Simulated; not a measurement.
# Cs2NaMnF6, a composed functional: a self-consistent calculation at fixed positions

Program: an electronic-structure code (development build), plane waves with its own PAW datasets. The cell is a known structure type with other elements put in, at an estimated volume. It was generated, and needn't be a real material.

## Input

Lengths are in Å, energies in eV and positions fractional. Keys for the starting density, mixing and convergence are left out.

```yaml
crystal:
  lattice:
    - [0.0, 4.23696823, 4.23696823]
    - [4.23696823, 0.0, 4.23696823]
    - [4.23696823, 4.23696823, 0.0]
  atoms:
    - { symbol: Cs, position: [0.25, 0.25, 0.25] }
    - { symbol: Cs, position: [0.75, 0.75, 0.75] }
    - { symbol: Na, position: [0.5, 0.5, 0.5] }
    - { symbol: Mn, position: [0.0, 0.0, 0.0] }
    - { symbol: F, position: [0.77, 0.23, 0.23] }
    - { symbol: F, position: [0.23, 0.77, 0.23] }
    - { symbol: F, position: [0.23, 0.77, 0.77] }
    - { symbol: F, position: [0.77, 0.23, 0.77] }
    - { symbol: F, position: [0.23, 0.23, 0.77] }
    - { symbol: F, position: [0.77, 0.77, 0.23] }
kpoints:
  mp_grid: { grid: [4, 4, 4], shift: [0.0, 0.0, 0.0] }
magnetization:
  spin_polarized: false
scf:
  occupations: { method: fermi_dirac }
  lower_state_search: "off"
hamiltonian:
  pseudopotentials: { kind: paw }
  xc: { exchange: { pbe: 0.23, rpbe: 0.77 }, correlation: pbe }
basis:
  ecutwfc: 420
```

## Result

- Free energy: -21614.9240 eV per cell, -2161.4924 eV per atom (its zero depends on the PAW datasets)
- Energy extrapolated to zero smearing: -21614.7349 eV per cell
- Valence electrons: 84
- k-points at the start of the run: 8
- Spin: not polarised

Electrons near each atom are the smooth valence density's integral over a sphere (radii in Å: Cs 1.40, Na 1.40, Mn 1.40, F 0.96). The spheres may overlap, only waves up to 11 Å⁻¹ are summed, and the values aren't ionic charges.

| Atom | Electrons |
|---|---|
| Cs 1 | 6.76 |
| Cs 2 | 6.76 |
| Na 3 | 8.40 |
| Mn 4 | 15.13 |
| F 5 | 6.72 |
| F 6 | 6.72 |
| F 7 | 6.72 |
| F 8 | 6.72 |
| F 9 | 6.72 |
| F 10 | 6.72 |

Long-wave Fourier components of the smooth valence density, as its integral over the cell times exp(-iG·r), in electrons:

| h k l | d, Å | Re | Im |
|---|---|---|---|
| 0 0 1 | 4.892 | 9.72 | 0.00 |
| 0 1 0 | 4.892 | 9.72 | 0.00 |
| 1 0 0 | 4.892 | 9.72 | 0.00 |
| 1 1 1 | 4.892 | 9.72 | 0.00 |
| 0 1 1 | 4.237 | 22.3 | 0.00 |
| 1 0 1 | 4.237 | 22.3 | 0.00 |
| 1 1 0 | 4.237 | 22.3 | 0.00 |
| 1 2 1 | 2.996 | 12.5 | 0.00 |
| 2 1 1 | 2.996 | 12.5 | 0.00 |
| 0 1 -1 | 2.996 | 12.5 | 0.00 |
| 1 0 -1 | 2.996 | 12.5 | 0.00 |
| 1 1 2 | 2.996 | 12.5 | 0.00 |
| 1 -1 0 | 2.996 | 12.5 | 0.00 |
| 0 1 2 | 2.555 | 1.85 | 0.00 |

This state isn't known to be the ground state.
